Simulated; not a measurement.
# Nb2, r2SCAN: a self-consistent calculation at fixed positions

Program: an electronic-structure code (development build), plane waves with its own PAW datasets. The cell is a known structure type with other elements put in, at an estimated volume. It was generated, and needn't be a real material.

## Input

Lengths are in Å, energies in eV and positions fractional. Keys for the starting density, mixing and convergence are left out.

```yaml
crystal:
  lattice:
    - [1.467746, 2.542209, 0.0]
    - [-1.467746, 2.542209, 0.0]
    - [0.0, 0.0, 4.597847]
  atoms:
    - { symbol: Nb, position: [0.33333, 0.33334, 0.25] }
    - { symbol: Nb, position: [0.66666, 0.66667, 0.75] }
kpoints:
  mp_grid: { grid: [7, 7, 4], shift: [0.0, 0.0, 0.5] }
magnetization:
  spin_polarized: false
scf:
  occupations: { method: fermi_dirac }
  lower_state_search: "off"
hamiltonian:
  pseudopotentials: { kind: paw }
  xc: r2scan
basis:
  ecutwfc: 500
```

## Result

- Free energy: -9126.3795 eV per cell, -4563.1898 eV per atom (its zero depends on the PAW datasets)
- Energy extrapolated to zero smearing: -9126.3401 eV per cell
- Valence electrons: 26
- k-points at the start of the run: 16
- Spin: not polarised

Electrons near each atom are the smooth valence density's integral over a sphere (radii in Å: Nb 1.40). The spheres may overlap, only waves up to 11 Å⁻¹ are summed, and the values aren't ionic charges.

| Atom | Electrons |
|---|---|
| Nb 1 | 11.61 |
| Nb 2 | 11.61 |

Long-wave Fourier components of the smooth valence density, as its integral over the cell times exp(-iG·r), in electrons:

| h k l | d, Å | Re | Im |
|---|---|---|---|
| 0 1 0 | 2.542 | -5.55 | 0.00 |
| 1 0 0 | 2.542 | -5.55 | 0.00 |
| 1 1 0 | 2.542 | -5.55 | 0.00 |
| 0 0 2 | 2.299 | -9.35 | 0.00 |
| 1 1 1 | 2.225 | 7.71 | 0.00 |
| 1 1 -1 | 2.225 | -7.71 | 0.00 |
| 0 1 1 | 2.225 | -7.71 | 0.00 |
| 0 1 -1 | 2.225 | 7.71 | 0.00 |
| 1 0 1 | 2.225 | -7.71 | 0.00 |
| 1 0 -1 | 2.225 | 7.71 | 0.00 |
| 0 1 2 | 1.705 | 2.67 | 0.00 |
| 0 1 -2 | 1.705 | 2.67 | 0.00 |
| 1 0 2 | 1.705 | 2.67 | 0.00 |
| 1 0 -2 | 1.705 | 2.67 | 0.00 |

This state isn't known to be the ground state.
